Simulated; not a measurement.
# AlC4O4, PBE: a self-consistent calculation at fixed positions

Program: an electronic-structure code (development build), plane waves with its own PAW datasets. The system is an isolated atom, molecule or cluster in a periodic box.

## Input

Lengths are in Å, energies in eV and positions fractional. Keys for the starting density, mixing and convergence are left out.

```yaml
crystal:
  lattice:
    - [14.521826, 0.0, 0.0]
    - [0.0, 14.455472, 0.0]
    - [0.0, 0.0, 14.283584]
  atoms:
    - { symbol: Al, position: [0.486274532, 0.475005338, 0.500143001] }
    - { symbol: C, position: [0.517504831, 0.598324377, 0.434813676] }
    - { symbol: O, position: [0.53802422, 0.660123035, 0.403835869] }
    - { symbol: C, position: [0.438817493, 0.393200188, 0.404888664] }
    - { symbol: O, position: [0.408805366, 0.339876965, 0.343967041] }
    - { symbol: C, position: [0.388079198, 0.500609581, 0.599714434] }
    - { symbol: O, position: [0.338323996, 0.511831854, 0.656032959] }
    - { symbol: C, position: [0.599235705, 0.41775878, 0.558999517] }
    - { symbol: O, position: [0.661676004, 0.39059249, 0.594033564] }
kpoints:
  mp_grid: { grid: [1, 1, 1], shift: [0.0, 0.0, 0.0] }
magnetization:
  spin_polarized: false
scf:
  occupations: { method: methfessel_paxton, width: 0.0154 }
  lower_state_search: "off"
hamiltonian:
  pseudopotentials: { kind: paw }
  xc: pbe
total_charge: 1
basis:
  ecutwfc: 420
```

## Result

- Free energy: -3795.4700 eV per cell, -421.7189 eV per atom (its zero depends on the PAW datasets)
- Energy extrapolated to zero smearing: -3795.4687 eV per cell
- Valence electrons: 42
- k-points at the start of the run: 1
- Spin: not polarised

Electrons near each atom are the smooth valence density's integral over a sphere (radii in Å: Al 1.40, C 1.06, O 0.95). The spheres may overlap, only waves up to 11 Å⁻¹ are summed, and the values aren't ionic charges.

| Atom | Electrons |
|---|---|
| Al 1 | 2.61 |
| C 2 | 5.39 |
| O 3 | 6.15 |
| C 4 | 4.39 |
| O 5 | 5.75 |
| C 6 | 5.09 |
| O 7 | 6.03 |
| C 8 | 5.02 |
| O 9 | 6.01 |

Long-wave Fourier components of the smooth valence density, as its integral over the cell times exp(-iG·r), in electrons:

| h k l | d, Å | Re | Im |
|---|---|---|---|
| 1 0 0 | 14.522 | -32.5 | -3.31 |
| 0 1 0 | 14.456 | -32.2 | -5.89 |
| 0 0 1 | 14.284 | -31.9 | -0.20 |
| 1 1 0 | 10.245 | 23.9 | 6.59 |
| 1 -1 0 | 10.245 | 24.8 | 0.47 |
| 1 0 1 | 10.183 | 24.6 | 3.92 |
| 1 0 -1 | 10.183 | 25.6 | -3.52 |
| 0 1 1 | 10.160 | 25.1 | 0.23 |
| 0 1 -1 | 10.160 | 24.0 | 7.02 |
| 1 1 1 | 8.325 | -20.8 | 3.30 |
| 1 1 -1 | 8.325 | -17.9 | -7.94 |
| 1 -1 1 | 8.325 | -19.5 | -5.39 |
| 1 -1 -1 | 8.325 | -17.7 | 6.59 |
| 2 0 0 | 7.261 | 11.9 | 4.80 |

This state isn't known to be the ground state.
